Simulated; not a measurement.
# Ca10Hf2, PBE: a self-consistent calculation at fixed positions

Program: an electronic-structure code (development build), plane waves with its own PAW datasets. The cell is disordered. It was generated, and needn't be a real material.

## Input

Lengths are in Å, energies in eV and positions fractional. Keys for the starting density, mixing and convergence are left out.

```yaml
crystal:
  lattice:
    - [7.116188, -0.897528, -0.565765]
    - [-0.39957, 7.546812, 0.211983]
    - [0.693234, -0.775374, 6.577565]
  atoms:
    - { symbol: Ca, position: [0.268045, 0.409804, 0.209078] }
    - { symbol: Ca, position: [0.898641, 0.204122, 0.974771] }
    - { symbol: Ca, position: [0.187, 0.017648, 0.626065] }
    - { symbol: Ca, position: [0.164378, 0.427338, 0.669942] }
    - { symbol: Ca, position: [0.461563, 0.778263, 0.75474] }
    - { symbol: Ca, position: [0.447372, 0.069091, 0.154227] }
    - { symbol: Hf, position: [0.540628, 0.335119, 0.818022] }
    - { symbol: Hf, position: [0.771825, 0.044622, 0.542127] }
    - { symbol: Ca, position: [0.731777, 0.394945, 0.358506] }
    - { symbol: Ca, position: [0.029205, 0.702444, 0.153258] }
    - { symbol: Ca, position: [0.861973, 0.67677, 0.723089] }
    - { symbol: Ca, position: [0.605604, 0.732337, 0.224934] }
kpoints:
  mp_grid: { grid: [3, 3, 3], shift: [0.5, 0.0, 0.5] }
magnetization:
  spin_polarized: false
scf:
  occupations: { method: fermi_dirac }
  lower_state_search: "off"
hamiltonian:
  pseudopotentials: { kind: paw }
  xc: pbe
basis:
  ecutwfc: 420
```

## Result

- Free energy: -49602.9447 eV per cell, -4133.5787 eV per atom (its zero depends on the PAW datasets)
- Energy extrapolated to zero smearing: -49602.6694 eV per cell
- Valence electrons: 152
- k-points at the start of the run: 14
- Spin: not polarised

Electrons near each atom are the smooth valence density's integral over a sphere (radii in Å: Ca 1.40, Hf 1.40). The spheres may overlap, only waves up to 11 Å⁻¹ are summed, and the values aren't ionic charges.

| Atom | Electrons |
|---|---|
| Ca 1 | 8.57 |
| Ca 2 | 8.56 |
| Ca 3 | 8.53 |
| Ca 4 | 8.58 |
| Ca 5 | 8.55 |
| Ca 6 | 8.57 |
| Hf 7 | 23.83 |
| Hf 8 | 23.87 |
| Ca 9 | 8.62 |
| Ca 10 | 8.47 |
| Ca 11 | 8.59 |
| Ca 12 | 8.58 |

Long-wave Fourier components of the smooth valence density, as its integral over the cell times exp(-iG·r), in electrons:

| h k l | d, Å | Re | Im |
|---|---|---|---|
| 0 1 0 | 7.409 | 1.85 | -20.9 |
| 1 0 0 | 7.077 | -16.4 | 24.9 |
| 0 0 1 | 6.628 | -8.04 | 22.2 |
| 1 -1 0 | 5.638 | 0.41 | 1.64 |
| 0 1 -1 | 5.172 | -32.4 | -3.65 |
| 1 0 1 | 4.895 | -15.6 | -22.5 |
| 1 0 -1 | 4.782 | -6.45 | -7.90 |
| 0 1 1 | 4.736 | -7.08 | -1.52 |
| 1 1 0 | 4.719 | 8.85 | 24.9 |
| 1 -1 1 | 4.489 | 5.92 | -13.4 |
| 1 -1 -1 | 4.123 | -6.60 | -25.8 |
| 1 1 -1 | 3.920 | 5.35 | -20.7 |
| 1 1 1 | 3.772 | -10.4 | 9.28 |
| 0 2 0 | 3.705 | -1.23 | 6.02 |

This state isn't known to be the ground state.
